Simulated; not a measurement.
# TaNaBr3, r2SCAN: a self-consistent calculation at fixed positions

Program: an electronic-structure code (development build), plane waves with its own PAW datasets. The cell is a known structure type with other elements put in, then strained and with its atoms displaced. It was generated, and needn't be a real material.

## Input

Lengths are in Å, energies in eV and positions fractional. Keys for the starting density, mixing and convergence are left out.

```yaml
crystal:
  lattice:
    - [5.27969, -0.012445, -0.140574]
    - [-0.012445, 5.280715, 0.009932]
    - [-0.140574, 0.009932, 5.208884]
  atoms:
    - { symbol: Ta, position: [0.506233, 0.505498, 0.526575] }
    - { symbol: Na, position: [0.963468, 0.003106, 0.077036] }
    - { symbol: Br, position: [0.433298, 0.523955, 0.010543] }
    - { symbol: Br, position: [0.036961, 0.475285, 0.477697] }
    - { symbol: Br, position: [0.476452, 0.032159, 0.472936] }
kpoints:
  mp_grid: { grid: [4, 4, 4], shift: [0.0, 0.0, 0.0] }
magnetization:
  spin_polarized: false
scf:
  occupations: { method: gaussian, width: 0.086 }
  lower_state_search: "off"
hamiltonian:
  pseudopotentials: { kind: paw }
  xc: r2scan
basis:
  ecutwfc: 500
```

## Result

- Free energy: -19813.6635 eV per cell, -3962.7327 eV per atom (its zero depends on the PAW datasets)
- Energy extrapolated to zero smearing: -19813.6553 eV per cell
- Valence electrons: 43
- k-points at the start of the run: 36
- Spin: not polarised

Electrons near each atom are the smooth valence density's integral over a sphere (radii in Å: Ta 1.40, Na 1.40, Br 1.40). The spheres may overlap, only waves up to 11 Å⁻¹ are summed, and the values aren't ionic charges.

| Atom | Electrons |
|---|---|
| Ta 1 | 11.17 |
| Na 2 | 8.06 |
| Br 3 | 6.22 |
| Br 4 | 6.24 |
| Br 5 | 6.22 |

Long-wave Fourier components of the smooth valence density, as its integral over the cell times exp(-iG·r), in electrons:

| h k l | d, Å | Re | Im |
|---|---|---|---|
| 0 1 0 | 5.281 | -7.66 | -0.90 |
| 1 0 0 | 5.274 | -7.45 | -1.98 |
| 0 0 1 | 5.203 | -8.19 | -3.91 |
| 1 0 -1 | 3.807 | 10.2 | 5.28 |
| 1 -1 0 | 3.740 | 10.9 | 3.98 |
| 1 1 0 | 3.723 | 10.9 | 2.47 |
| 0 1 1 | 3.713 | 10.0 | -2.95 |
| 0 1 -1 | 3.700 | 10.6 | 6.13 |
| 1 0 1 | 3.609 | 10.7 | -3.20 |
| 1 -1 -1 | 3.097 | 6.25 | 4.18 |
| 1 1 -1 | 3.080 | 7.06 | 3.24 |
| 1 -1 1 | 2.980 | 7.63 | 1.62 |
| 1 1 1 | 2.978 | 8.37 | 0.74 |
| 0 2 0 | 2.640 | 18.0 | -1.45 |

This state isn't known to be the ground state.
